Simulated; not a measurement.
# O, r2SCAN: a self-consistent calculation at fixed positions

Program: an electronic-structure code (development build), plane waves with its own PAW datasets. The system is an isolated atom, molecule or cluster in a periodic box.

## Input

Lengths are in Å, energies in eV and positions fractional. Keys for the starting density, mixing and convergence are left out.

```yaml
crystal:
  lattice:
    - [10.230962, 0.0, 0.0]
    - [0.0, 9.603041, 0.0]
    - [0.0, 0.0, 8.670103]
  atoms:
    - { symbol: O, position: [0.908755, 0.911512, 0.734971] }
kpoints:
  mp_grid: { grid: [1, 1, 1], shift: [0.0, 0.0, 0.0] }
magnetization:
  spin_polarized: false
scf:
  occupations: { method: fermi_dirac }
  lower_state_search: "off"
hamiltonian:
  pseudopotentials: { kind: paw }
  xc: r2scan
basis:
  ecutwfc: 500
```

## Result

- Free energy: -560.6442 eV per cell, -560.6442 eV per atom (its zero depends on the PAW datasets)
- Energy extrapolated to zero smearing: -560.4532 eV per cell
- Valence electrons: 6
- k-points at the start of the run: 1
- Spin: not polarised

Electrons near each atom are the smooth valence density's integral over a sphere (radii in Å: O 0.95). The spheres may overlap, only waves up to 11 Å⁻¹ are summed, and the values aren't ionic charges.

| Atom | Electrons |
|---|---|
| O 1 | 5.02 |

Long-wave Fourier components of the smooth valence density, as its integral over the cell times exp(-iG·r), in electrons:

| h k l | d, Å | Re | Im |
|---|---|---|---|
| 1 0 0 | 10.231 | 4.87 | 3.15 |
| 0 1 0 | 9.603 | 4.90 | 3.05 |
| 0 0 1 | 8.670 | -0.54 | 5.70 |
| 1 1 0 | 7.002 | 2.39 | 5.05 |
| 1 -1 0 | 7.002 | 5.59 | 0.10 |
| 1 0 1 | 6.614 | -3.43 | 4.35 |
| 1 0 -1 | 6.614 | 2.55 | -4.92 |
| 0 1 1 | 6.435 | -3.34 | 4.39 |
| 0 1 -1 | 6.435 | 2.46 | -4.94 |
| 1 1 1 | 5.447 | -5.02 | 1.82 |
| 1 1 -1 | 5.447 | 4.59 | -2.73 |
| 1 -1 1 | 5.447 | -0.60 | 5.31 |
| 1 -1 -1 | 5.447 | -0.41 | -5.33 |
| 2 0 0 | 5.115 | 2.16 | 4.80 |

This state isn't known to be the ground state.
